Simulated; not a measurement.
# P2Se2Sc2, PBE: a self-consistent calculation at fixed positions

Program: an electronic-structure code (development build), plane waves with its own PAW datasets. The cell is a known structure type with other elements put in, then strained and with its atoms displaced. It was generated, and needn't be a real material.

## Input

Lengths are in Å, energies in eV and positions fractional. Keys for the starting density, mixing and convergence are left out.

```yaml
crystal:
  lattice:
    - [3.859247, -0.040387, 0.00758]
    - [-0.040387, 3.870261, 0.032914]
    - [0.015702, 0.068186, 7.920517]
  atoms:
    - { symbol: P, position: [0.992419, 2.9e-05, 0.008799] }
    - { symbol: P, position: [0.487294, 0.499497, 0.983605] }
    - { symbol: Se, position: [0.530716, 0.995942, 0.614098] }
    - { symbol: Se, position: [0.954368, 0.490582, 0.353336] }
    - { symbol: Sc, position: [0.512796, 0.032943, 0.262688] }
    - { symbol: Sc, position: [0.031854, 0.544214, 0.770891] }
kpoints:
  mp_grid: { grid: [5, 5, 3], shift: [0.0, 0.0, 0.5] }
magnetization:
  spin_polarized: false
scf:
  occupations: { method: fermi_dirac }
  lower_state_search: "off"
hamiltonian:
  pseudopotentials: { kind: paw }
  xc: pbe
basis:
  ecutwfc: 420
```

## Result

- Free energy: -16727.2934 eV per cell, -2787.8822 eV per atom (its zero depends on the PAW datasets)
- Energy extrapolated to zero smearing: -16727.2584 eV per cell
- Valence electrons: 64
- k-points at the start of the run: 38
- Spin: not polarised

Electrons near each atom are the smooth valence density's integral over a sphere (radii in Å: P 1.39, Se 1.40, Sc 1.40). The spheres may overlap, only waves up to 11 Å⁻¹ are summed, and the values aren't ionic charges.

| Atom | Electrons |
|---|---|
| P 1 | 4.41 |
| P 2 | 4.45 |
| Se 3 | 14.99 |
| Se 4 | 15.05 |
| Sc 5 | 9.54 |
| Sc 6 | 9.60 |

Long-wave Fourier components of the smooth valence density, as its integral over the cell times exp(-iG·r), in electrons:

| h k l | d, Å | Re | Im |
|---|---|---|---|
| 0 0 1 | 7.920 | -11.3 | -1.93 |
| 0 0 2 | 3.960 | -11.3 | 3.15 |
| 0 1 0 | 3.869 | 0.14 | 0.09 |
| 1 0 0 | 3.859 | -0.41 | 4.97 |
| 0 1 1 | 3.500 | -7.47 | 3.87 |
| 1 0 1 | 3.474 | 6.63 | -7.36 |
| 1 0 -1 | 3.463 | 0.20 | -0.77 |
| 0 1 -1 | 3.453 | 0.92 | -2.76 |
| 0 1 2 | 2.792 | 4.61 | -21.5 |
| 1 0 2 | 2.769 | -4.36 | 19.8 |
| 1 -1 0 | 2.761 | -28.8 | -1.10 |
| 1 0 -2 | 2.758 | -3.21 | -19.7 |
| 0 1 -2 | 2.744 | 3.35 | 20.9 |
| 1 1 0 | 2.704 | -27.3 | 2.77 |

This state isn't known to be the ground state.
